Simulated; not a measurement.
# KAg2PS4, PBE: a self-consistent calculation at fixed positions

Program: an electronic-structure code (development build), plane waves with its own PAW datasets. The cell is a slab in vacuum. It was generated, and needn't be a real material.

## Input

Lengths are in Å, energies in eV and positions fractional. Keys for the starting density, mixing and convergence are left out.

```yaml
crystal:
  lattice:
    - [6.138284, 0.0, 0.0]
    - [1.06258, -6.027878, 0.0]
    - [0.0, 0.0, 12.54358]
  atoms:
    - { symbol: K, position: [0.410119, 0.413757, 0.06311] }
    - { symbol: Ag, position: [0.910149, 0.3946, 0.244704] }
    - { symbol: Ag, position: [0.405916, 0.892675, 0.243547] }
    - { symbol: P, position: [0.911495, 0.904164, 0.066512] }
    - { symbol: S, position: [0.946658, 0.213724, 0.061628] }
    - { symbol: S, position: [0.573025, 0.242823, 0.303364] }
    - { symbol: S, position: [0.595782, 0.848743, 0.060821] }
    - { symbol: S, position: [0.059019, 0.770664, 0.202863] }
kpoints:
  mp_grid: { grid: [3, 3, 1], shift: [0.5, 0.0, 0.0] }
magnetization:
  spin_polarized: false
scf:
  occupations: { method: fermi_dirac }
  lower_state_search: "off"
hamiltonian:
  pseudopotentials: { kind: paw }
  xc: pbe
basis:
  ecutwfc: 420
```

## Result

- Free energy: -21083.9048 eV per cell, -2635.4881 eV per atom (its zero depends on the PAW datasets)
- Energy extrapolated to zero smearing: -21083.8726 eV per cell
- Valence electrons: 76
- k-points at the start of the run: 5
- Spin: not polarised

Electrons near each atom are the smooth valence density's integral over a sphere (radii in Å: K 1.40, Ag 1.40, P 1.39, S 1.32). The spheres may overlap, only waves up to 11 Å⁻¹ are summed, and the values aren't ionic charges.

| Atom | Electrons |
|---|---|
| K 1 | 7.83 |
| Ag 2 | 17.91 |
| Ag 3 | 17.95 |
| P 4 | 5.38 |
| S 5 | 5.52 |
| S 6 | 5.07 |
| S 7 | 5.43 |
| S 8 | 5.45 |

Long-wave Fourier components of the smooth valence density, as its integral over the cell times exp(-iG·r), in electrons:

| h k l | d, Å | Re | Im |
|---|---|---|---|
| 0 0 1 | 12.544 | 23.8 | -57.4 |
| 0 0 2 | 6.272 | -27.0 | -17.4 |
| 1 0 0 | 6.045 | -2.21 | 2.63 |
| 0 1 0 | 6.028 | 1.56 | -2.54 |
| 1 0 1 | 5.446 | 1.15 | 1.41 |
| 1 0 -1 | 5.446 | -0.59 | 0.21 |
| 0 1 1 | 5.433 | -0.18 | -0.09 |
| 0 1 -1 | 5.433 | 1.65 | 1.62 |
| 1 1 0 | 4.695 | -3.71 | -18.4 |
| 1 1 1 | 4.397 | -18.7 | 7.27 |
| 1 1 -1 | 4.397 | 22.4 | -3.38 |
| 1 0 2 | 4.353 | -3.34 | -1.05 |
| 1 0 -2 | 4.353 | -1.30 | 3.86 |
| 0 1 2 | 4.346 | 2.99 | -2.24 |

This state isn't known to be the ground state.
